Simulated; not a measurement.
# Cr2Ce2S4O2, PBE: a self-consistent calculation at fixed positions

Program: an electronic-structure code (development build), plane waves with its own PAW datasets. The cell is strained, with displaced atoms. It was generated, and needn't be a real material.

## Input

Lengths are in Å, energies in eV and positions fractional. Keys for the starting density, mixing and convergence are left out.

```yaml
crystal:
  lattice:
    - [0.033255, -0.00285, 3.700988]
    - [0.006892, -7.936258, 0.006206]
    - [5.829179, 0.000681, 1.902213]
  atoms:
    - { symbol: Cr, position: [0.498889, 0.493543, 0.994813] }
    - { symbol: Cr, position: [0.991352, 0.003059, 0.995766] }
    - { symbol: Ce, position: [0.250292, 0.789985, 0.459572] }
    - { symbol: Ce, position: [0.738642, 0.211975, 0.549005] }
    - { symbol: S, position: [0.550764, 0.80087, 0.928399] }
    - { symbol: S, position: [0.465754, 0.200124, 0.096743] }
    - { symbol: O, position: [0.835799, 0.935332, 0.324793] }
    - { symbol: O, position: [0.158849, 0.062851, 0.666569] }
    - { symbol: S, position: [0.850315, 0.518999, 0.267797] }
    - { symbol: S, position: [0.133214, 0.473155, 0.728465] }
kpoints:
  mp_grid: { grid: [5, 3, 3], shift: [0.0, 0.5, 0.5] }
magnetization:
  spin_polarized: false
scf:
  occupations: { method: fermi_dirac }
  lower_state_search: "off"
hamiltonian:
  pseudopotentials: { kind: paw }
  xc: pbe
basis:
  ecutwfc: 420
```

## Result

- Free energy: -24661.5010 eV per cell, -2466.1501 eV per atom (its zero depends on the PAW datasets)
- Energy extrapolated to zero smearing: -24661.1331 eV per cell
- Valence electrons: 88
- k-points at the start of the run: 23
- Spin: not polarised

Electrons near each atom are the smooth valence density's integral over a sphere (radii in Å: Cr 1.40, Ce 1.40, S 1.32, O 0.95). The spheres may overlap, only waves up to 11 Å⁻¹ are summed, and the values aren't ionic charges.

| Atom | Electrons |
|---|---|
| Cr 1 | 13.41 |
| Cr 2 | 13.58 |
| Ce 3 | 9.32 |
| Ce 4 | 9.34 |
| S 5 | 5.37 |
| S 6 | 5.38 |
| O 7 | 5.70 |
| O 8 | 5.72 |
| S 9 | 5.38 |
| S 10 | 5.41 |

Long-wave Fourier components of the smooth valence density, as its integral over the cell times exp(-iG·r), in electrons:

| h k l | d, Å | Re | Im |
|---|---|---|---|
| 0 1 0 | 7.936 | 8.27 | -1.03 |
| 0 0 1 | 5.812 | 9.33 | 0.36 |
| 0 1 1 | 4.690 | 0.06 | -0.57 |
| 0 1 -1 | 4.688 | -9.95 | -0.09 |
| 0 2 0 | 3.968 | 18.3 | 1.12 |
| 1 0 1 | 3.545 | 0.22 | 1.77 |
| 1 0 0 | 3.508 | 2.54 | 1.13 |
| 0 2 1 | 3.278 | 24.2 | 1.08 |
| 0 2 -1 | 3.276 | 16.7 | -0.03 |
| 1 1 1 | 3.238 | 12.9 | 1.50 |
| 1 -1 1 | 3.234 | 21.7 | 1.37 |
| 1 1 0 | 3.210 | 23.1 | 0.98 |
| 1 -1 0 | 3.207 | 13.8 | -0.01 |
| 0 0 2 | 2.906 | 18.4 | -0.05 |

This state isn't known to be the ground state.
